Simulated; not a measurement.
# PdHgCl6Cs2, a composed functional: a self-consistent calculation at fixed positions

Program: an electronic-structure code (development build), plane waves with its own PAW datasets. The cell is a slab in vacuum. It was generated, and needn't be a real material.

## Input

Lengths are in Å, energies in eV and positions fractional. Keys for the starting density, mixing and convergence are left out.

```yaml
crystal:
  lattice:
    - [7.340961, 0.0, 0.0]
    - [3.721489, 12.189436, 0.0]
    - [0.0, 0.0, 15.877813]
  atoms:
    - { symbol: Pd, position: [0.722568, 0.491192, 0.194589] }
    - { symbol: Hg, position: [0.347074, 0.237843, 0.111966] }
    - { symbol: Cl, position: [0.017124, 0.872917, 0.192937] }
    - { symbol: Cl, position: [0.670253, 0.607509, 0.049002] }
    - { symbol: Cs, position: [0.194643, 0.626096, 0.071423] }
    - { symbol: Cs, position: [0.483247, 0.887516, 0.162779] }
    - { symbol: Cl, position: [0.137786, 0.105684, 0.062093] }
    - { symbol: Cl, position: [0.692442, 0.08317, 0.060797] }
    - { symbol: Cl, position: [0.531824, 0.390628, 0.184524] }
    - { symbol: Cl, position: [0.997972, 0.380683, 0.148196] }
kpoints:
  mp_grid: { grid: [3, 2, 1], shift: [0.5, 0.5, 0.0] }
magnetization:
  spin_polarized: false
scf:
  occupations: { method: fermi_dirac, width: 0.0206 }
  lower_state_search: "off"
hamiltonian:
  pseudopotentials: { kind: paw }
  xc:
    exchange: { pbe: { weight: 1.0, kappa: 0.673, mu: 0.1189 } }
    correlation: { pbe: { weight: 1.0, beta: 0.0877 } }
basis:
  ecutwfc: 420
```

## Result

- Free energy: -37968.8082 eV per cell, -3796.8808 eV per atom (its zero depends on the PAW datasets)
- Energy extrapolated to zero smearing: -37968.7975 eV per cell
- Valence electrons: 98
- k-points at the start of the run: 3
- Spin: not polarised

Electrons near each atom are the smooth valence density's integral over a sphere (radii in Å: Pd 1.40, Hg 1.40, Cl 1.28, Cs 1.40). The spheres may overlap, only waves up to 11 Å⁻¹ are summed, and the values aren't ionic charges.

| Atom | Electrons |
|---|---|
| Pd 1 | 17.25 |
| Hg 2 | 18.31 |
| Cl 3 | 6.09 |
| Cl 4 | 6.10 |
| Cs 5 | 6.67 |
| Cs 6 | 6.67 |
| Cl 7 | 6.03 |
| Cl 8 | 6.01 |
| Cl 9 | 6.25 |
| Cl 10 | 6.20 |

Long-wave Fourier components of the smooth valence density, as its integral over the cell times exp(-iG·r), in electrons:

| h k l | d, Å | Re | Im |
|---|---|---|---|
| 0 0 1 | 15.878 | 61.7 | -65.7 |
| 0 1 0 | 12.189 | -14.7 | -16.5 |
| 0 1 1 | 9.669 | -15.3 | 1.27 |
| 0 1 -1 | 9.669 | 6.29 | -26.6 |
| 0 0 2 | 7.939 | -5.11 | -69.0 |
| 1 1 0 | 7.037 | -7.37 | -9.16 |
| 1 0 0 | 7.021 | -12.3 | 1.47 |
| 0 1 2 | 6.652 | -4.91 | 6.21 |
| 0 1 -2 | 6.652 | 28.5 | -11.3 |
| 1 1 1 | 6.434 | -18.1 | 1.38 |
| 1 1 -1 | 6.434 | 0.38 | -4.48 |
| 1 0 1 | 6.421 | -3.21 | 3.57 |
| 1 0 -1 | 6.421 | -12.6 | -13.7 |
| 0 2 0 | 6.095 | 6.73 | 0.03 |

This state isn't known to be the ground state.
